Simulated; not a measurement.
# Te6AsK, a composed functional: a self-consistent calculation at fixed positions

Program: an electronic-structure code (development build), plane waves with its own PAW datasets. The cell is a known structure type with other elements put in, at an estimated volume. It was generated, and needn't be a real material.

## Input

Lengths are in Å, energies in eV and positions fractional. Keys for the starting density, mixing and convergence are left out.

```yaml
crystal:
  lattice:
    - [4.699807, 2.713435, 3.083347]
    - [-4.699807, 2.713435, 3.083347]
    - [0.0, -5.426871, 3.083347]
  atoms:
    - { symbol: Te, position: [0.265, 0.265, 0.926] }
    - { symbol: Te, position: [0.926, 0.265, 0.265] }
    - { symbol: Te, position: [0.265, 0.926, 0.265] }
    - { symbol: Te, position: [0.074, 0.735, 0.735] }
    - { symbol: Te, position: [0.735, 0.735, 0.074] }
    - { symbol: Te, position: [0.735, 0.074, 0.735] }
    - { symbol: As, position: [0.0, 0.0, 0.0] }
    - { symbol: K, position: [0.5, 0.5, 0.5] }
kpoints:
  mp_grid: { grid: [3, 3, 3], shift: [0.5, 0.5, 0.5] }
magnetization:
  spin_polarized: false
scf:
  occupations: { method: methfessel_paxton, width: 0.0257 }
  lower_state_search: "off"
hamiltonian:
  pseudopotentials: { kind: paw }
  xc: { exchange: slater, correlation: none }
basis:
  ecutwfc: 420
```

## Result

- Free energy: -46287.5696 eV per cell, -5785.9462 eV per atom (its zero depends on the PAW datasets)
- Energy extrapolated to zero smearing: -46287.5691 eV per cell
- Valence electrons: 120
- k-points at the start of the run: 6
- Spin: not polarised

Electrons near each atom are the smooth valence density's integral over a sphere (radii in Å: Te 1.40, As 1.40, K 1.40). The spheres may overlap, only waves up to 11 Å⁻¹ are summed, and the values aren't ionic charges.

| Atom | Electrons |
|---|---|
| Te 1 | 14.19 |
| Te 2 | 14.19 |
| Te 3 | 14.19 |
| Te 4 | 14.19 |
| Te 5 | 14.19 |
| Te 6 | 14.19 |
| As 7 | 15.70 |
| K 8 | 7.83 |

Long-wave Fourier components of the smooth valence density, as its integral over the cell times exp(-iG·r), in electrons:

| h k l | d, Å | Re | Im |
|---|---|---|---|
| 0 0 1 | 6.111 | 25.2 | 0.00 |
| 0 1 0 | 6.111 | 25.2 | 0.00 |
| 1 0 0 | 6.111 | 25.2 | 0.00 |
| 0 1 -1 | 4.700 | 17.6 | 0.00 |
| 1 0 -1 | 4.700 | 17.6 | 0.00 |
| 1 -1 0 | 4.700 | 17.6 | 0.00 |
| 1 1 0 | 4.021 | 11.9 | 0.00 |
| 0 1 1 | 4.021 | 11.9 | 0.00 |
| 1 0 1 | 4.021 | 11.9 | 0.00 |
| 1 1 -1 | 3.725 | 27.2 | 0.00 |
| 1 -1 1 | 3.725 | 27.2 | 0.00 |
| 1 -1 -1 | 3.725 | 27.2 | 0.00 |
| 1 1 1 | 3.083 | -49.9 | 0.00 |
| 0 0 2 | 3.055 | -10.8 | 0.00 |

This state isn't known to be the ground state.
